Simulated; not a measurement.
# Mn3Rh3As3, revPBE with spin-orbit coupling: a self-consistent calculation at fixed positions

Program: an electronic-structure code (development build), plane waves with its own PAW datasets. The cell is strained, with displaced atoms. It was generated, and needn't be a real material.

## Input

Lengths are in Å, energies in eV and positions fractional. Keys for the starting density, mixing and convergence are left out.

```yaml
crystal:
  lattice:
    - [6.539565, -0.161644, 0.141913]
    - [-3.40977, 5.996605, -0.031743]
    - [0.081312, 0.025944, 3.836763]
  atoms:
    - { symbol: Mn, position: [0.61224, 0.01987, 0.470434] }
    - { symbol: Mn, position: [0.408186, 0.428643, 0.447709] }
    - { symbol: Mn, position: [0.011101, 0.594206, 0.548284] }
    - { symbol: Rh, position: [0.239053, 0.993932, 0.965396] }
    - { symbol: Rh, position: [0.719575, 0.760171, 0.041953] }
    - { symbol: Rh, position: [0.99389, 0.216672, 0.987354] }
    - { symbol: As, position: [0.015799, 0.011563, 0.54564] }
    - { symbol: As, position: [0.342372, 0.669222, 0.045783] }
    - { symbol: As, position: [0.626548, 0.297283, 0.996355] }
kpoints:
  mp_grid: { grid: [3, 3, 5], shift: [0.5, 0.0, 0.5] }
magnetization:
  noncollinear: true
  spin_orbit: true
scf:
  occupations: { method: methfessel_paxton, width: 0.0461 }
hamiltonian:
  pseudopotentials: { kind: paw_fr }
  xc: revpbe
basis:
  ecutwfc: 420
```

## Result

- Free energy: -45514.3596 eV per cell, -5057.1511 eV per atom (its zero depends on the PAW datasets)
- Energy extrapolated to zero smearing: -45514.3590 eV per cell
- Valence electrons: 141
- k-points at the start of the run: 23
- Spin: spinor wavefunctions, with every site's spin moment under 0.01 μB

Electrons near each atom are the smooth valence density's integral over a sphere (radii in Å: Mn 1.40, Rh 1.40, As 1.40). The spheres may overlap, only waves up to 11 Å⁻¹ are summed, and the values aren't ionic charges.

| Atom | Electrons |
|---|---|
| Mn 1 | 14.22 |
| Mn 2 | 14.24 |
| Mn 3 | 14.00 |
| Rh 4 | 16.51 |
| Rh 5 | 16.44 |
| Rh 6 | 16.39 |
| As 7 | 14.66 |
| As 8 | 14.38 |
| As 9 | 14.18 |

Long-wave Fourier components of the smooth valence density, as the integral over the cell of the density times exp(-iG·r), in electrons:

| h k l | d, Å | Re | Im |
|---|---|---|---|
| 0 1 0 | 5.910 | 12.0 | -1.20 |
| 1 -1 0 | 5.837 | 8.63 | 5.72 |
| 1 0 0 | 5.601 | 1.58 | -2.13 |
| 0 0 1 | 3.834 | 14.7 | -1.78 |
| 1 -2 0 | 3.449 | 9.20 | -2.17 |
| 1 1 0 | 3.303 | 12.7 | 2.40 |
| 2 -1 0 | 3.265 | 1.13 | -1.22 |
| 1 -1 1 | 3.252 | 9.34 | -2.26 |
| 0 1 1 | 3.239 | 6.63 | 5.09 |
| 1 0 1 | 3.231 | -3.92 | 13.5 |
| 0 1 -1 | 3.195 | 0.16 | -5.48 |
| 1 -1 -1 | 3.159 | -7.52 | 3.77 |
| 1 0 -1 | 3.100 | -8.93 | -13.9 |
| 0 2 0 | 2.955 | 6.99 | -10.6 |

A later search on this cell and these settings reached a state 530 meV per atom lower, so the state above isn't the ground state.
